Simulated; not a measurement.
# Be2O2Y2, a composed functional: a self-consistent calculation at fixed positions

Program: an electronic-structure code (development build), plane waves with its own PAW datasets. The cell is a known structure type with other elements put in, at an estimated volume. It was generated, and needn't be a real material.

## Input

Lengths are in Å, energies in eV and positions fractional. Keys for the starting density, mixing and convergence are left out.

```yaml
crystal:
  lattice:
    - [3.314471, 0.0, 0.0]
    - [0.0, 3.314471, 0.0]
    - [0.0, 0.0, 7.51865]
  atoms:
    - { symbol: Be, position: [0.0, 0.5, 0.13] }
    - { symbol: Be, position: [0.5, 0.0, 0.87] }
    - { symbol: O, position: [0.0, 0.0, 0.0] }
    - { symbol: O, position: [0.5, 0.5, 0.0] }
    - { symbol: "Y", position: [0.0, 0.5, 0.67] }
    - { symbol: "Y", position: [0.5, 0.0, 0.33] }
kpoints:
  mp_grid: { grid: [5, 5, 3], shift: [0.5, 0.5, 0.5] }
magnetization:
  spin_polarized: false
scf:
  occupations: { method: cold, width: 0.2407 }
  lower_state_search: "off"
hamiltonian:
  pseudopotentials: { kind: paw }
  xc: { exchange: { rpw86: 0.31, slater: 0.69 }, correlation: pbesol }
basis:
  ecutwfc: 420
```

## Result

- Free energy: -8823.6739 eV per cell, -1470.6123 eV per atom (its zero depends on the PAW datasets)
- Energy extrapolated to zero smearing: -8823.6737 eV per cell
- Valence electrons: 38
- k-points at the start of the run: 12
- Spin: not polarised

Electrons near each atom are the smooth valence density's integral over a sphere (radii in Å: Be 1.31, O 0.95, Y 1.40). The spheres may overlap, only waves up to 11 Å⁻¹ are summed, and the values aren't ionic charges.

| Atom | Electrons |
|---|---|
| Be 1 | 2.36 |
| Be 2 | 2.36 |
| O 3 | 5.61 |
| O 4 | 5.61 |
| Y 5 | 8.98 |
| Y 6 | 8.98 |

Long-wave Fourier components of the smooth valence density, as its integral over the cell times exp(-iG·r), in electrons:

| h k l | d, Å | Re | Im |
|---|---|---|---|
| 0 0 1 | 7.519 | 4.51 | 0.00 |
| 0 0 2 | 3.759 | 2.84 | 0.00 |
| 0 1 1 | 3.033 | 0.00 | -8.31 |
| 0 1 -1 | 3.033 | 0.00 | 8.31 |
| 1 0 1 | 3.033 | 0.00 | 8.31 |
| 1 0 -1 | 3.033 | 0.00 | -8.31 |
| 0 0 3 | 2.506 | 15.9 | 0.00 |
| 0 1 2 | 2.486 | 0.00 | 7.38 |
| 0 1 -2 | 2.486 | 0.00 | -7.38 |
| 1 0 2 | 2.486 | 0.00 | -7.38 |
| 1 0 -2 | 2.486 | 0.00 | 7.38 |
| 1 1 0 | 2.344 | -0.74 | 0.00 |
| 1 -1 0 | 2.344 | -0.74 | 0.00 |
| 1 1 1 | 2.237 | 10.0 | 0.00 |

This state isn't known to be the ground state.
